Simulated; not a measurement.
# Sr2Sn4Cu3, PBE: a self-consistent calculation at fixed positions

Program: an electronic-structure code (development build), plane waves with its own PAW datasets. The cell is a crystal's, with a point defect. It was generated, and needn't be a real material.

## Input

Lengths are in Å, energies in eV and positions fractional. Keys for the starting density, mixing and convergence are left out.

```yaml
crystal:
  lattice:
    - [0.001878, 8.964384, 0.00243]
    - [4.481059, 0.000939, 0.002199]
    - [2.238237, 2.24004, -5.619715]
  atoms:
    - { symbol: Sr, position: [0.001985, 0.010521, 0.996187] }
    - { symbol: Sr, position: [0.508066, 0.996119, 0.97863] }
    - { symbol: Sn, position: [0.200079, 0.421906, 0.222983] }
    - { symbol: Sn, position: [0.700288, 0.372752, 0.221489] }
    - { symbol: Sn, position: [0.311053, 0.610823, 0.765847] }
    - { symbol: Sn, position: [0.806374, 0.594643, 0.777174] }
    - { symbol: Cu, position: [0.373106, 0.281175, 0.491741] }
    - { symbol: Cu, position: [0.123602, 0.775102, 0.495357] }
    - { symbol: Cu, position: [0.63193, 0.744525, 0.503162] }
kpoints:
  mp_grid: { grid: [2, 4, 3], shift: [0.0, 0.5, 0.5] }
magnetization:
  spin_polarized: false
scf:
  occupations: { method: fermi_dirac }
  lower_state_search: "off"
hamiltonian:
  pseudopotentials: { kind: paw }
  xc: pbe
basis:
  ecutwfc: 420
```

## Result

- Free energy: -51062.1488 eV per cell, -5673.5721 eV per atom (its zero depends on the PAW datasets)
- Energy extrapolated to zero smearing: -51062.0895 eV per cell
- Valence electrons: 133
- k-points at the start of the run: 12
- Spin: not polarised

Electrons near each atom are the smooth valence density's integral over a sphere (radii in Å: Sr 1.40, Sn 1.40, Cu 1.40). The spheres may overlap, only waves up to 11 Å⁻¹ are summed, and the values aren't ionic charges.

| Atom | Electrons |
|---|---|
| Sr 1 | 8.03 |
| Sr 2 | 8.05 |
| Sn 3 | 12.42 |
| Sn 4 | 12.41 |
| Sn 5 | 12.44 |
| Sn 6 | 12.42 |
| Cu 7 | 18.42 |
| Cu 8 | 18.38 |
| Cu 9 | 18.39 |

Long-wave Fourier components of the smooth valence density, as its integral over the cell times exp(-iG·r), in electrons:

| h k l | d, Å | Re | Im |
|---|---|---|---|
| 1 0 0 | 8.329 | -12.4 | -11.9 |
| 1 0 1 | 5.749 | 10.5 | 11.9 |
| 0 0 1 | 5.621 | -30.0 | 0.27 |
| 2 0 0 | 4.164 | -20.8 | -15.3 |
| 0 1 0 | 4.164 | -21.2 | 16.4 |
| 2 0 1 | 4.163 | -15.7 | 17.6 |
| 0 1 1 | 4.161 | -16.3 | -16.4 |
| 1 0 -1 | 4.021 | 12.1 | 12.9 |
| 1 1 1 | 3.946 | 12.3 | -13.8 |
| 1 -1 0 | 3.946 | 12.8 | -9.86 |
| 1 1 0 | 3.537 | -5.09 | 12.2 |
| 1 -1 -1 | 3.533 | -16.1 | 9.94 |
| 2 1 1 | 3.170 | -1.11 | 3.27 |
| 2 -1 0 | 3.168 | -0.57 | -6.36 |

This state isn't known to be the ground state.
